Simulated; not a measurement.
# Zn2H4, PBE: a self-consistent calculation at fixed positions

Program: an electronic-structure code (development build), plane waves with its own PAW datasets. The cell is a known structure type with other elements put in, then strained and with its atoms displaced. It was generated, and needn't be a real material.

## Input

Lengths are in Å, energies in eV and positions fractional. Keys for the starting density, mixing and convergence are left out.

```yaml
crystal:
  lattice:
    - [4.503951, -0.009232, 0.016066]
    - [-0.009232, 4.417268, -0.005229]
    - [0.010638, -0.003462, 2.986315]
  atoms:
    - { symbol: Zn, position: [0.979623, 0.028165, 0.004919] }
    - { symbol: Zn, position: [0.498861, 0.533841, 0.498441] }
    - { symbol: H, position: [0.324622, 0.330919, 0.065043] }
    - { symbol: H, position: [0.218005, 0.766181, 0.534342] }
    - { symbol: H, position: [0.665076, 0.666047, 0.082994] }
    - { symbol: H, position: [0.80854, 0.157369, 0.497801] }
kpoints:
  mp_grid: { grid: [4, 4, 6], shift: [0.5, 0.0, 0.0] }
magnetization:
  spin_polarized: false
scf:
  occupations: { method: fermi_dirac }
  lower_state_search: "off"
hamiltonian:
  pseudopotentials: { kind: paw }
  xc: pbe
basis:
  ecutwfc: 420
```

## Result

- Free energy: -6699.5124 eV per cell, -1116.5854 eV per atom (its zero depends on the PAW datasets)
- Energy extrapolated to zero smearing: -6699.5119 eV per cell
- Valence electrons: 28
- k-points at the start of the run: 48
- Spin: not polarised

Electrons near each atom are the smooth valence density's integral over a sphere (radii in Å: Zn 1.40, H 0.66). The spheres may overlap, only waves up to 11 Å⁻¹ are summed, and the values aren't ionic charges.

| Atom | Electrons |
|---|---|
| Zn 1 | 11.08 |
| Zn 2 | 11.46 |
| H 3 | 0.64 |
| H 4 | 0.66 |
| H 5 | 0.69 |
| H 6 | 0.67 |

Long-wave Fourier components of the smooth valence density, as its integral over the cell times exp(-iG·r), in electrons:

| h k l | d, Å | Re | Im |
|---|---|---|---|
| 1 0 0 | 4.504 | -0.45 | 1.07 |
| 0 1 0 | 4.417 | -0.24 | 0.50 |
| 1 -1 0 | 3.160 | 16.9 | 4.94 |
| 1 1 0 | 3.147 | 17.6 | -2.00 |
| 0 0 1 | 2.986 | -0.15 | -0.88 |
| 1 0 1 | 2.497 | 14.3 | 1.18 |
| 1 0 -1 | 2.481 | 13.8 | 0.85 |
| 0 1 -1 | 2.477 | 13.8 | -3.20 |
| 0 1 1 | 2.471 | 13.6 | -2.88 |
| 2 0 0 | 2.252 | 12.3 | 2.04 |
| 0 2 0 | 2.209 | 11.5 | -5.72 |
| 1 -1 1 | 2.178 | 1.68 | -0.61 |
| 1 1 1 | 2.170 | -1.45 | 0.98 |
| 1 -1 -1 | 2.163 | 1.43 | 1.16 |

This state isn't known to be the ground state.
